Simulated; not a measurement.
# S2Ag2Ce2O2, PBE +U: a self-consistent calculation at fixed positions

Program: an electronic-structure code (development build), plane waves with its own PAW datasets. The cell is a known structure type with other elements put in, at an estimated volume. It was generated, and needn't be a real material.

## Input

Lengths are in Å, energies in eV and positions fractional. Keys for the starting density, mixing and convergence are left out.

```yaml
crystal:
  lattice:
    - [4.00398238, 0.0, 0.0]
    - [0.0, 4.00398238, 0.0]
    - [0.0, 0.0, 8.52025149]
  atoms:
    - { symbol: S, position: [0.25, 0.25, 0.67] }
    - { symbol: S, position: [0.75, 0.75, 0.33] }
    - { symbol: Ag, position: [0.25, 0.75, 0.5] }
    - { symbol: Ag, position: [0.75, 0.25, 0.5] }
    - { symbol: Ce, position: [0.25, 0.25, 0.1508] }
    - { symbol: Ce, position: [0.75, 0.75, 0.8492] }
    - { symbol: O, position: [0.25, 0.75, 0.0] }
    - { symbol: O, position: [0.75, 0.25, 0.0] }
kpoints:
  mp_grid: { grid: [5, 5, 2], shift: [0.5, 0.5, 0.0] }
magnetization:
  spin_polarized: true
scf:
  occupations: { method: methfessel_paxton, width: 0.0563 }
hamiltonian:
  pseudopotentials: { kind: paw }
  xc: pbe
  hubbard:
    projectors: all-electron-ortho-atomic
    sites: [{ species: Ce, l: f, u_eff: 6.11 }]
basis:
  ecutwfc: 420
```

## Result

- Free energy: -31279.0804 eV per cell, -3909.8851 eV per atom (its zero depends on the PAW datasets)
- Energy extrapolated to zero smearing: -31279.0804 eV per cell
- Valence electrons: 86
- k-points at the start of the run: 26 (the crystal's symmetry wasn't imposed)
- Spin: collinear
- Total spin moment of the cell: about 2.0 μB

Electrons near each atom are the smooth valence density's integral over a sphere (radii in Å: S 1.32, Ag 1.40, Ce 1.40, O 0.95). The spheres may overlap, only waves up to 11 Å⁻¹ are summed, and the values aren't ionic charges. The spin moments are the program's own, from other spheres that don't overlap.

| Atom | Electrons | Spin moment, μB |
|---|---|---|
| S 1 | 5.54 | 0.00 |
| S 2 | 5.54 | 0.00 |
| Ag 3 | 18.37 | 0.00 |
| Ag 4 | 18.37 | 0.00 |
| Ce 5 | 9.33 | 0.93 |
| Ce 6 | 9.33 | 0.93 |
| O 7 | 5.71 | -0.01 |
| O 8 | 5.71 | -0.01 |

Long-wave Fourier components of the smooth valence density, as its integral over the cell times exp(-iG·r), in electrons:

| h k l | d, Å | Re | Im |
|---|---|---|---|
| 0 0 1 | 8.520 | -17.2 | 0.00 |
| 0 0 2 | 4.260 | 32.4 | 0.00 |
| 0 1 1 | 3.624 | -3.66 | 0.00 |
| 0 1 -1 | 3.624 | 3.66 | 0.00 |
| 1 0 1 | 3.624 | -3.65 | 0.00 |
| 1 0 -1 | 3.624 | 3.65 | 0.00 |
| 0 1 2 | 2.918 | -12.6 | 0.00 |
| 0 1 -2 | 2.918 | 12.6 | 0.00 |
| 1 0 2 | 2.918 | -12.6 | 0.00 |
| 1 0 -2 | 2.918 | 12.6 | 0.00 |
| 0 0 3 | 2.840 | -18.7 | 0.00 |
| 1 1 0 | 2.831 | 19.9 | 0.00 |
| 1 -1 0 | 2.831 | -19.9 | 0.00 |
| 1 1 1 | 2.687 | -17.1 | 0.00 |

This state isn't known to be the ground state. An open f shell has many self-consistent states, and a run often ends in a higher one.
